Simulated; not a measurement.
# Rb2, a composed functional: a self-consistent calculation at fixed positions

Program: an electronic-structure code (development build), plane waves with its own PAW datasets. The system is an isolated atom, molecule or cluster in a periodic box.

## Input

Lengths are in Å, energies in eV and positions fractional. Keys for the starting density, mixing and convergence are left out.

```yaml
crystal:
  lattice:
    - [12.427001, 0.0, 0.0]
    - [0.0, 13.247884, 0.0]
    - [0.0, 0.0, 10.266124]
  atoms:
    - { symbol: Rb, position: [0.898527, 0.415284, 0.559184] }
    - { symbol: Rb, position: [0.234221, 0.696323, 0.707507] }
kpoints:
  mp_grid: { grid: [1, 1, 1], shift: [0.0, 0.0, 0.0] }
magnetization:
  spin_polarized: false
scf:
  occupations: { method: fermi_dirac }
  lower_state_search: "off"
hamiltonian:
  pseudopotentials: { kind: paw }
  xc: { exchange: r2scan, correlation: pbe }
basis:
  ecutwfc: 500
```

## Result

- Free energy: -6554.0223 eV per cell, -3277.0112 eV per atom (its zero depends on the PAW datasets)
- Energy extrapolated to zero smearing: -6554.0158 eV per cell
- Valence electrons: 18
- k-points at the start of the run: 1
- Spin: not polarised

Electrons near each atom are the smooth valence density's integral over a sphere (radii in Å: Rb 1.40). The spheres may overlap, only waves up to 11 Å⁻¹ are summed, and the values aren't ionic charges.

| Atom | Electrons |
|---|---|
| Rb 1 | 7.44 |
| Rb 2 | 7.44 |

Long-wave Fourier components of the smooth valence density, as its integral over the cell times exp(-iG·r), in electrons:

| h k l | d, Å | Re | Im |
|---|---|---|---|
| 0 1 0 | 13.248 | -10.3 | 3.76 |
| 1 0 0 | 12.427 | 7.69 | -3.41 |
| 0 0 1 | 10.266 | -9.61 | 10.7 |
| 1 1 0 | 9.063 | 3.69 | -3.56 |
| 1 -1 0 | 9.063 | -15.4 | 1.02 |
| 0 1 1 | 8.115 | 1.35 | -3.34 |
| 0 1 -1 | 8.115 | 12.3 | 6.53 |
| 1 0 1 | 7.915 | -0.31 | 0.95 |
| 1 0 -1 | 7.915 | -11.5 | -5.13 |
| 1 1 1 | 6.795 | 0.36 | 10.4 |
| 1 1 -1 | 6.795 | 1.56 | 0.11 |
| 1 -1 1 | 6.795 | 7.18 | -9.14 |
| 1 -1 -1 | 6.795 | 9.90 | 9.63 |
| 0 2 0 | 6.624 | -1.92 | 1.63 |

This state isn't known to be the ground state.
